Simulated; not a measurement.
# RhMn3N, a composed functional: a self-consistent calculation at fixed positions

Program: an electronic-structure code (development build), plane waves with its own PAW datasets. The cell matches entry 1009048 of the Crystallography Open Database, at 0.980 times its volume per atom.

## Input

Lengths are in Å, energies in eV and positions fractional. Keys for the starting density, mixing and convergence are left out.

```yaml
crystal:
  lattice:
    - [3.91206, 0.0, 0.0]
    - [0.0, 3.91206, 0.0]
    - [0.0, 0.0, 3.91206]
  atoms:
    - { symbol: Rh, position: [0.0, 0.0, 0.0], spin: 1.0 }
    - { symbol: Mn, position: [0.0, 0.5, 0.5], spin: -4.5 }
    - { symbol: Mn, position: [0.5, 0.0, 0.5], spin: 4.5 }
    - { symbol: Mn, position: [0.5, 0.5, 0.0], spin: -4.5 }
    - { symbol: "N", position: [0.5, 0.5, 0.5] }
kpoints:
  mp_grid: { grid: [3, 3, 3], shift: [0, 0, 0] }
magnetization:
  spin_polarized: true
scf:
  occupations: { method: fermi_dirac }
hamiltonian:
  pseudopotentials: { kind: paw }
  xc: { exchange: pbe, correlation: pbe, exx: { coeff: 0.202 } }
basis:
  ecutwfc: 420
```

## Result

The hybrid ran on the mesh above. Its free energy and density were then corrected to a 5×5×5 mesh, by adding the change that a PBE run showed between the two meshes.

- Free energy: -18484.3569 eV per cell, -3696.8714 eV per atom (its zero depends on the PAW datasets)
- Valence electrons: 67
- k-points at the start of the run: 6
- Spin: collinear
- Total spin moment of the cell: about -4.2 μB

Electrons near each atom are the smooth valence density's integral over a sphere (radii in Å: Rh 1.40, Mn 1.40, N 1.02). The spheres may overlap, only waves up to 11 Å⁻¹ are summed, and the values aren't ionic charges. The spin moments are the program's own, from other spheres that don't overlap.

| Atom | Electrons | Spin moment, μB |
|---|---|---|
| Rh 1 | 16.38 | -0.26 |
| Mn 2 | 14.84 | -3.37 |
| Mn 3 | 14.86 | 3.21 |
| Mn 4 | 14.84 | -3.37 |
| N 5 | 5.25 | 0.03 |

Long-wave Fourier components of the smooth valence density, as its integral over the cell times exp(-iG·r), in electrons:

| h k l | d, Å | Re | Im |
|---|---|---|---|
| 0 0 1 | 3.912 | -2.86 | 0.00 |
| 0 1 0 | 3.912 | -2.91 | 0.00 |
| 1 0 0 | 3.912 | -2.86 | 0.00 |
| 0 1 1 | 2.766 | 3.30 | 0.00 |
| 0 1 -1 | 2.766 | 3.30 | 0.00 |
| 1 0 1 | 2.766 | 3.37 | 0.00 |
| 1 0 -1 | 2.766 | 3.37 | 0.00 |
| 1 1 0 | 2.766 | 3.30 | 0.00 |
| 1 -1 0 | 2.766 | 3.30 | 0.00 |
| 1 1 1 | 2.259 | 30.6 | 0.00 |
| 1 1 -1 | 2.259 | 30.6 | 0.00 |
| 1 -1 1 | 2.259 | 30.6 | 0.00 |
| 1 -1 -1 | 2.259 | 30.6 | 0.00 |
| 0 0 2 | 1.956 | 30.5 | 0.00 |

This state isn't known to be the ground state.
